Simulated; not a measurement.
# SeF2Yb2, PBE +U: a self-consistent calculation at fixed positions

Program: an electronic-structure code (development build), plane waves with its own PAW datasets. The cell is a slab in vacuum. It was generated, and needn't be a real material.

## Input

Lengths are in Å, energies in eV and positions fractional. Keys for the starting density, mixing and convergence are left out.

```yaml
crystal:
  lattice:
    - [6.775218, 0.0, 0.0]
    - [0.000578, -3.797127, 0.0]
    - [0.0, 0.0, 19.30066377]
  atoms:
    - { symbol: Se, position: [0.998167, 0.414723, 0.55960064], spin: 0.0 }
    - { symbol: F, position: [0.606034, 0.436799, 0.45187654], spin: 0.0 }
    - { symbol: F, position: [0.387626, 0.935537, 0.4999311], spin: 0.0 }
    - { symbol: Yb, position: [0.295557, 0.444951, 0.44039936], spin: 1.0 }
    - { symbol: Yb, position: [0.72281, 0.933782, 0.49889993], spin: -1.0 }
kpoints:
  mp_grid: { grid: [3, 5, 1], shift: [0.5, 0.5, 0.0] }
magnetization:
  spin_polarized: true
scf:
  occupations: { method: fermi_dirac }
hamiltonian:
  pseudopotentials: { kind: paw }
  xc: pbe
  hubbard:
    projectors: all-electron-ortho-atomic
    sites: [{ species: Yb, l: f, u_eff: 5.63 }]
efield:
  axis: 3
  dipole_correction: true
  amplitude: 0.028
basis:
  ecutwfc: 420
```

## Result

- Free energy: -34680.8643 eV per cell, -6936.1729 eV per atom (its zero depends on the PAW datasets)
- Energy extrapolated to zero smearing: -34680.8209 eV per cell
- Valence electrons: 78
- k-points at the start of the run: 8
- Spin: collinear
- Total spin moment of the cell: about 0.0 μB

Electrons near each atom are the smooth valence density's integral over a sphere (radii in Å: Se 1.40, F 0.96, Yb 1.40). The spheres may overlap, only waves up to 11 Å⁻¹ are summed, and the values aren't ionic charges. The spin moments are the program's own, from other spheres that don't overlap.

| Atom | Electrons | Spin moment, μB |
|---|---|---|
| Se 1 | 14.90 | -0.08 |
| F 2 | 6.78 | 0.00 |
| F 3 | 6.73 | 0.00 |
| Yb 4 | 22.22 | 0.00 |
| Yb 5 | 22.18 | -0.03 |

Long-wave Fourier components of the smooth valence density, as its integral over the cell times exp(-iG·r), in electrons:

| h k l | d, Å | Re | Im |
|---|---|---|---|
| 0 0 1 | 19.301 | -74.1 | -5.01 |
| 0 0 2 | 9.650 | 63.4 | 9.15 |
| 1 0 0 | 6.775 | -5.31 | 0.50 |
| 0 0 3 | 6.434 | -48.2 | -11.9 |
| 1 0 1 | 6.393 | -0.51 | 7.48 |
| 1 0 -1 | 6.393 | 11.9 | -10.9 |
| 1 0 2 | 5.545 | 4.44 | -11.7 |
| 1 0 -2 | 5.545 | -17.8 | 21.9 |
| 0 0 4 | 4.825 | 31.6 | 13.2 |
| 1 0 3 | 4.665 | -5.96 | 11.7 |
| 1 0 -3 | 4.665 | 21.7 | -31.1 |
| 1 0 4 | 3.930 | 5.19 | -7.99 |
| 1 0 -4 | 3.930 | -23.0 | 37.3 |
| 0 0 5 | 3.860 | -16.2 | -12.8 |

This state isn't known to be the ground state.
